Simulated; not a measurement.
# Ba2Ag2S2O2, PBE: a self-consistent calculation at fixed positions

Program: an electronic-structure code (development build), plane waves with its own PAW datasets. The cell is a known structure type with other elements put in, then strained and with its atoms displaced. It was generated, and needn't be a real material.

## Input

Lengths are in Å, energies in eV and positions fractional. Keys for the starting density, mixing and convergence are left out.

```yaml
crystal:
  lattice:
    - [4.041363, 0.013535, 0.010561]
    - [1.998725, -6.641592, 0.052347]
    - [-0.016308, 0.044799, -6.190537]
  atoms:
    - { symbol: Ba, position: [0.410647, 0.222122, 0.749178] }
    - { symbol: Ba, position: [0.587874, 0.791437, 0.259612] }
    - { symbol: Ag, position: [0.076775, 0.814817, 0.752011] }
    - { symbol: Ag, position: [0.887573, 0.193121, 0.248956] }
    - { symbol: S, position: [0.68163, 0.594612, 0.754439] }
    - { symbol: S, position: [0.299971, 0.386041, 0.251162] }
    - { symbol: O, position: [0.990524, 0.014946, 0.974859] }
    - { symbol: O, position: [0.015241, 0.001218, 0.478948] }
kpoints:
  mp_grid: { grid: [5, 3, 3], shift: [0.0, 0.0, 0.0] }
magnetization:
  spin_polarized: false
scf:
  occupations: { method: fermi_dirac }
  lower_state_search: "off"
hamiltonian:
  pseudopotentials: { kind: paw }
  xc: pbe
basis:
  ecutwfc: 420
```

## Result

- Free energy: -30022.4714 eV per cell, -3752.8089 eV per atom (its zero depends on the PAW datasets)
- Energy extrapolated to zero smearing: -30022.3912 eV per cell
- Valence electrons: 82
- k-points at the start of the run: 23
- Spin: not polarised

Electrons near each atom are the smooth valence density's integral over a sphere (radii in Å: Ba 1.40, Ag 1.40, S 1.32, O 0.95). The spheres may overlap, only waves up to 11 Å⁻¹ are summed, and the values aren't ionic charges.

| Atom | Electrons |
|---|---|
| Ba 1 | 7.37 |
| Ba 2 | 7.35 |
| Ag 3 | 18.43 |
| Ag 4 | 18.52 |
| S 5 | 5.31 |
| S 6 | 5.37 |
| O 7 | 5.67 |
| O 8 | 5.65 |

Long-wave Fourier components of the smooth valence density, as its integral over the cell times exp(-iG·r), in electrons:

| h k l | d, Å | Re | Im |
|---|---|---|---|
| 0 1 0 | 6.648 | 19.4 | -1.56 |
| 0 0 1 | 6.190 | -0.08 | 0.21 |
| 0 1 -1 | 4.563 | 22.5 | -0.66 |
| 0 1 1 | 4.498 | -22.7 | -0.57 |
| 1 0 0 | 3.874 | 23.0 | 2.33 |
| 1 1 0 | 3.859 | 25.2 | 1.42 |
| 0 2 0 | 3.324 | -15.7 | 0.83 |
| 1 1 -1 | 3.289 | 15.2 | 0.70 |
| 1 0 -1 | 3.285 | -12.9 | -0.78 |
| 1 0 1 | 3.282 | 13.7 | 2.18 |
| 1 1 1 | 3.261 | -14.3 | 0.16 |
| 0 0 2 | 3.095 | -29.5 | 3.39 |
| 1 -1 0 | 2.996 | 10.5 | -0.36 |
| 1 2 0 | 2.976 | 11.5 | -0.93 |

This state isn't known to be the ground state.
